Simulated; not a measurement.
# VF3K, B3LYP: a self-consistent calculation at fixed positions

Program: an electronic-structure code (development build), plane waves with its own PAW datasets. The cell is strained, with displaced atoms. It was generated, and needn't be a real material.

## Input

Lengths are in Å, energies in eV and positions fractional. Keys for the starting density, mixing and convergence are left out.

```yaml
crystal:
  lattice:
    - [4.148482, 0.003202, -0.014458]
    - [0.003202, 4.070975, -0.023151]
    - [-0.014458, -0.023151, 4.178863]
  atoms:
    - { symbol: V, position: [0.489608, 0.492569, 0.494019], spin: 2.0 }
    - { symbol: F, position: [0.489436, 0.495273, 0.006591] }
    - { symbol: F, position: [0.006977, 0.509713, 0.504376] }
    - { symbol: F, position: [0.4986, 0.987387, 0.50754] }
    - { symbol: K, position: [0.993107, 0.9724, 0.016292] }
kpoints:
  mp_grid: { grid: [4, 5, 4], shift: [0, 0, 0] }
magnetization:
  spin_polarized: true
scf:
  occupations: { method: fermi_dirac }
hamiltonian:
  pseudopotentials: { kind: paw }
  xc: b3lyp
basis:
  ecutwfc: 420
```

## Result

- Free energy: -6900.8626 eV per cell, -1380.1725 eV per atom (its zero depends on the PAW datasets)
- Energy extrapolated to zero smearing: -6900.8626 eV per cell
- Valence electrons: 43
- k-points at the start of the run: 42
- Spin: collinear
- Total spin moment of the cell: about 3.0 μB

Electrons near each atom are the smooth valence density's integral over a sphere (radii in Å: V 1.40, F 0.96, K 1.40). The spheres may overlap, only waves up to 11 Å⁻¹ are summed, and the values aren't ionic charges. The spin moments are the program's own, from other spheres that don't overlap.

| Atom | Electrons | Spin moment, μB |
|---|---|---|
| V 1 | 12.37 | 2.21 |
| F 2 | 6.77 | 0.03 |
| F 3 | 6.77 | 0.04 |
| F 4 | 6.78 | 0.04 |
| K 5 | 7.83 | 0.00 |

Long-wave Fourier components of the smooth valence density, as its integral over the cell times exp(-iG·r), in electrons:

| h k l | d, Å | Re | Im |
|---|---|---|---|
| 0 0 1 | 4.179 | -9.92 | -0.82 |
| 1 0 0 | 4.148 | -9.86 | -1.13 |
| 0 1 0 | 4.071 | -9.92 | 1.32 |
| 1 0 -1 | 2.954 | 7.75 | 0.76 |
| 1 0 1 | 2.934 | 7.69 | 0.61 |
| 0 1 -1 | 2.932 | 7.60 | 0.15 |
| 1 1 0 | 2.908 | 7.53 | 2.60 |
| 1 -1 0 | 2.903 | 7.63 | 0.01 |
| 0 1 1 | 2.900 | 7.59 | 0.45 |
| 1 1 -1 | 2.401 | 10.9 | 1.64 |
| 1 -1 1 | 2.388 | 11.0 | -1.94 |
| 1 -1 -1 | 2.381 | 11.1 | 0.50 |
| 1 1 1 | 2.372 | 11.1 | -0.79 |
| 0 0 2 | 2.089 | 21.9 | -1.16 |

This state isn't known to be the ground state. A hybrid can settle in a wrong state on a partly filled d or f shell, so these values are doubtful.
